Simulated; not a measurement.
# O6B2Sc2, BLYP: a self-consistent calculation at fixed positions

Program: an electronic-structure code (development build), plane waves with its own PAW datasets. The cell is a slab in vacuum. It was generated, and needn't be a real material.

## Input

Lengths are in Å, energies in eV and positions fractional. Keys for the starting density, mixing and convergence are left out.

```yaml
crystal:
  lattice:
    - [5.637977, 0.0, 0.0]
    - [1.722487, 7.161878, 0.0]
    - [0.0, 0.0, 18.82501315]
  atoms:
    - { symbol: O, position: [0.208206, 0.541612, 0.50014956] }
    - { symbol: O, position: [0.911778, 0.809956, 0.5080672] }
    - { symbol: O, position: [0.552245, 0.176998, 0.48904802] }
    - { symbol: O, position: [0.439438, 0.811365, 0.45732064] }
    - { symbol: O, position: [0.733427, 0.535125, 0.45152691] }
    - { symbol: O, position: [0.064512, 0.187294, 0.47173214] }
    - { symbol: B, position: [0.062726, 0.674106, 0.54284917] }
    - { symbol: B, position: [0.057505, 0.176543, 0.53853081] }
    - { symbol: Sc, position: [0.54477, 0.429308, 0.54847309] }
    - { symbol: Sc, position: [0.557662, 0.924408, 0.53987426] }
kpoints:
  mp_grid: { grid: [4, 3, 1], shift: [0.0, 0.5, 0.0] }
magnetization:
  spin_polarized: false
scf:
  occupations: { method: fermi_dirac }
  lower_state_search: "off"
hamiltonian:
  pseudopotentials: { kind: paw }
  xc: blyp
efield:
  axis: 3
  dipole_correction: true
  amplitude: -0.164
basis:
  ecutwfc: 420
```

## Result

- Free energy: -8006.2773 eV per cell, -800.6277 eV per atom (its zero depends on the PAW datasets)
- Energy extrapolated to zero smearing: -8006.1712 eV per cell
- Valence electrons: 64
- k-points at the start of the run: 7
- Spin: not polarised

Electrons near each atom are the smooth valence density's integral over a sphere (radii in Å: O 0.95, B 1.15, Sc 1.40). The spheres may overlap, only waves up to 11 Å⁻¹ are summed, and the values aren't ionic charges.

| Atom | Electrons |
|---|---|
| O 1 | 5.70 |
| O 2 | 5.78 |
| O 3 | 5.44 |
| O 4 | 5.32 |
| O 5 | 5.17 |
| O 6 | 5.70 |
| B 7 | 4.42 |
| B 8 | 3.74 |
| Sc 9 | 9.46 |
| Sc 10 | 9.85 |

Long-wave Fourier components of the smooth valence density, as its integral over the cell times exp(-iG·r), in electrons:

| h k l | d, Å | Re | Im |
|---|---|---|---|
| 0 0 1 | 18.825 | -61.5 | 2.50 |
| 0 0 2 | 9.412 | 54.7 | -4.28 |
| 0 1 0 | 7.162 | -2.07 | 2.91 |
| 0 1 1 | 6.694 | 2.23 | -2.59 |
| 0 1 -1 | 6.694 | 1.38 | -3.01 |
| 0 0 3 | 6.275 | -44.9 | 5.01 |
| 0 1 2 | 5.700 | -1.73 | 2.07 |
| 0 1 -2 | 5.700 | -0.42 | 2.87 |
| 1 0 0 | 5.482 | -11.9 | 4.34 |
| 1 0 1 | 5.263 | 10.9 | -6.00 |
| 1 0 -1 | 5.263 | 11.5 | -2.06 |
| 1 1 0 | 4.947 | -2.41 | 0.41 |
| 1 1 1 | 4.785 | -1.53 | -0.29 |
| 1 1 -1 | 4.785 | 6.50 | -1.51 |

This state isn't known to be the ground state.
